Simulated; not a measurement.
# Pb2Pd2O4, PBE with spin-orbit coupling: a self-consistent calculation at fixed positions

Program: an electronic-structure code (development build), plane waves with its own PAW datasets. The cell is strained, with displaced atoms. It was generated, and needn't be a real material.

## Input

Lengths are in Å, energies in eV and positions fractional. Keys for the starting density, mixing and convergence are left out.

```yaml
crystal:
  lattice:
    - [0.047141, 0.001222, 4.655973]
    - [4.788123, -2.773863, 2.375119]
    - [4.690208, 2.685939, -2.279421]
  atoms:
    - { symbol: Pb, position: [0.035593, 0.734248, 0.256388] }
    - { symbol: Pb, position: [0.940009, 0.256435, 0.727454] }
    - { symbol: Pd, position: [0.503888, 0.000992, 0.524634], spin: 1, spin_axis: [0.79958, 0.4579, -0.38859] }
    - { symbol: Pd, position: [0.53311, 0.493784, 0.007545], spin: 1, spin_axis: [0.79958, 0.4579, -0.38859] }
    - { symbol: O, position: [0.98318, 0.349915, 0.338489] }
    - { symbol: O, position: [0.489601, 0.127769, 0.159936] }
    - { symbol: O, position: [0.019241, 0.628132, 0.640955] }
    - { symbol: O, position: [0.48745, 0.853348, 0.841555] }
kpoints:
  mp_grid: { grid: [5, 4, 4], shift: [0.5, 0.5, 0.5] }
magnetization:
  noncollinear: true
  spin_orbit: true
scf:
  occupations: { method: fermi_dirac }
hamiltonian:
  pseudopotentials: { kind: paw_fr }
  xc: pbe
basis:
  ecutwfc: 420
```

## Result

- Free energy: -40104.7187 eV per cell, -5013.0898 eV per atom (its zero depends on the PAW datasets)
- Energy extrapolated to zero smearing: -40104.7070 eV per cell
- Valence electrons: 88
- k-points at the start of the run: 80
- Spin: spinor wavefunctions, with every site's spin moment under 0.01 μB

Electrons near each atom are the smooth valence density's integral over a sphere (radii in Å: Pb 1.40, Pd 1.40, O 0.95). The spheres may overlap, only waves up to 11 Å⁻¹ are summed, and the values aren't ionic charges.

| Atom | Electrons |
|---|---|
| Pb 1 | 12.03 |
| Pb 2 | 11.98 |
| Pd 3 | 17.65 |
| Pd 4 | 17.61 |
| O 5 | 5.73 |
| O 6 | 5.57 |
| O 7 | 5.60 |
| O 8 | 5.71 |

Long-wave Fourier components of the smooth valence density, as the integral over the cell of the density times exp(-iG·r), in electrons:

| h k l | d, Å | Re | Im |
|---|---|---|---|
| 0 1 0 | 4.769 | -1.34 | -0.78 |
| 0 1 1 | 4.738 | -14.3 | 3.59 |
| 0 0 1 | 4.694 | -2.12 | 1.05 |
| 1 1 0 | 4.212 | -7.94 | -2.63 |
| 1 0 -1 | 4.145 | -8.25 | 4.18 |
| 1 0 0 | 3.544 | -9.17 | 3.48 |
| 1 1 -1 | 3.541 | 8.71 | -2.27 |
| 1 2 0 | 2.874 | -37.3 | -0.08 |
| 1 1 1 | 2.842 | 34.3 | -2.39 |
| 1 -1 -1 | 2.833 | 36.4 | -0.50 |
| 1 0 -2 | 2.800 | -33.4 | -0.97 |
| 0 2 1 | 2.756 | -0.73 | 2.75 |
| 0 1 -1 | 2.730 | -18.2 | -1.66 |
| 0 1 2 | 2.712 | -2.35 | -1.81 |

This state isn't known to be the ground state.
